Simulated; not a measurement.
# Ga15P16, r2SCAN: a self-consistent calculation at fixed positions

Program: an electronic-structure code (development build), plane waves with its own PAW datasets. The cell is a crystal's, with a point defect. It was generated, and needn't be a real material.

## Input

Lengths are in Å, energies in eV and positions fractional. Keys for the starting density, mixing and convergence are left out.

```yaml
crystal:
  lattice:
    - [-5.4915367, 5.4915367, 5.4915367]
    - [5.4915367, -5.4915367, 5.4915367]
    - [5.4915367, 5.4915367, -5.4915367]
  atoms:
    - { symbol: Ga, position: [0.0, 0.25, 0.75] }
    - { symbol: Ga, position: [0.0, 0.5, 0.5] }
    - { symbol: Ga, position: [0.0, 0.75, 0.25] }
    - { symbol: Ga, position: [0.25, 0.0, 0.75] }
    - { symbol: Ga, position: [0.25, 0.25, 0.5] }
    - { symbol: Ga, position: [0.25, 0.5, 0.25] }
    - { symbol: Ga, position: [0.25, 0.75, 0.0] }
    - { symbol: Ga, position: [0.5, 0.0, 0.5] }
    - { symbol: Ga, position: [0.5, 0.25, 0.25] }
    - { symbol: Ga, position: [0.5, 0.5, 0.0] }
    - { symbol: Ga, position: [0.5, 0.75, 0.75] }
    - { symbol: Ga, position: [0.75, 0.0, 0.25] }
    - { symbol: Ga, position: [0.75, 0.25, 0.0] }
    - { symbol: Ga, position: [0.75, 0.5, 0.75] }
    - { symbol: Ga, position: [0.75, 0.75, 0.5] }
    - { symbol: P, position: [0.25, 0.25, 0.25], spin: 0.25 }
    - { symbol: P, position: [0.25, 0.5, 0.0] }
    - { symbol: P, position: [0.25, 0.75, 0.75] }
    - { symbol: P, position: [0.25, 0.0, 0.5] }
    - { symbol: P, position: [0.5, 0.25, 0.0] }
    - { symbol: P, position: [0.5, 0.5, 0.75] }
    - { symbol: P, position: [0.5, 0.75, 0.5] }
    - { symbol: P, position: [0.5, 0.0, 0.25] }
    - { symbol: P, position: [0.75, 0.25, 0.75] }
    - { symbol: P, position: [0.75, 0.5, 0.5] }
    - { symbol: P, position: [0.75, 0.75, 0.25] }
    - { symbol: P, position: [0.75, 0.0, 0.0], spin: 0.25 }
    - { symbol: P, position: [0.0, 0.25, 0.5] }
    - { symbol: P, position: [0.0, 0.5, 0.25] }
    - { symbol: P, position: [0.0, 0.75, 0.0], spin: 0.25 }
    - { symbol: P, position: [0.0, 0.0, 0.75], spin: 0.25 }
kpoints:
  mp_grid: { grid: [3, 3, 3], shift: [0.5, 0.5, 0.5] }
magnetization:
  spin_polarized: true
scf:
  occupations: { method: fermi_dirac, width: 0.0331 }
hamiltonian:
  pseudopotentials: { kind: paw }
  xc: r2scan
basis:
  ecutwfc: 500
total_charge: -2
```

## Result

- Free energy: -68999.6838 eV per cell, -2225.7963 eV per atom (its zero depends on the PAW datasets)
- Energy extrapolated to zero smearing: -68999.6750 eV per cell
- Valence electrons: 277
- k-points at the start of the run: 4
- Spin: collinear

Electrons near each atom are the smooth valence density's integral over a sphere (radii in Å: Ga 1.40, P 1.39). The spheres may overlap, only waves up to 11 Å⁻¹ are summed, and the values aren't ionic charges. The spin moments are the program's own, from other spheres that don't overlap.

| Atom | Electrons | Spin moment, μB |
|---|---|---|
| Ga 1 | 12.30 | 0.00 |
| Ga 2 | 12.30 | 0.00 |
| Ga 3 | 12.30 | 0.00 |
| Ga 4 | 12.30 | 0.00 |
| Ga 5 | 12.30 | 0.00 |
| Ga 6 | 12.30 | 0.00 |
| Ga 7 | 12.30 | 0.00 |
| Ga 8 | 12.30 | 0.00 |
| Ga 9 | 12.30 | 0.00 |
| Ga 10 | 12.30 | 0.00 |
| Ga 11 | 12.30 | 0.00 |
| Ga 12 | 12.30 | 0.00 |
| Ga 13 | 12.30 | 0.00 |
| Ga 14 | 12.30 | 0.00 |
| Ga 15 | 12.30 | 0.00 |
| P 16 | 4.50 | 0.10 |
| P 17 | 4.68 | 0.01 |
| P 18 | 4.68 | 0.01 |
| P 19 | 4.68 | 0.01 |
| P 20 | 4.68 | 0.01 |
| P 21 | 4.68 | 0.01 |
| P 22 | 4.68 | 0.01 |
| P 23 | 4.68 | 0.01 |
| P 24 | 4.68 | 0.01 |
| P 25 | 4.68 | 0.01 |
| P 26 | 4.68 | 0.01 |
| P 27 | 4.50 | 0.10 |
| P 28 | 4.68 | 0.01 |
| P 29 | 4.68 | 0.01 |
| P 30 | 4.50 | 0.10 |
| P 31 | 4.50 | 0.10 |

Long-wave Fourier components of the smooth valence density, as its integral over the cell times exp(-iG·r), in electrons:

| h k l | d, Å | Re | Im |
|---|---|---|---|
| 1 0 0 | 7.766 | -11.9 | 0.00 |
| 0 0 1 | 7.766 | -11.9 | 0.00 |
| 0 1 0 | 7.766 | -11.9 | 0.00 |
| 0 1 -1 | 7.766 | -11.9 | 0.00 |
| 1 0 -1 | 7.766 | -11.9 | 0.00 |
| 1 -1 0 | 7.766 | -11.9 | 0.00 |
| 1 1 -1 | 5.492 | -11.3 | 0.00 |
| 1 -1 1 | 5.492 | -11.3 | 0.00 |
| 1 -1 -1 | 5.492 | -11.3 | 0.00 |
| 1 1 0 | 4.484 | -10.6 | 0.14 |
| 0 1 1 | 4.484 | -10.6 | 0.14 |
| 0 1 -2 | 4.484 | -10.6 | 0.14 |
| 0 2 -1 | 4.484 | -10.6 | -0.14 |
| 1 0 1 | 4.484 | -10.6 | 0.14 |

This state isn't known to be the ground state.
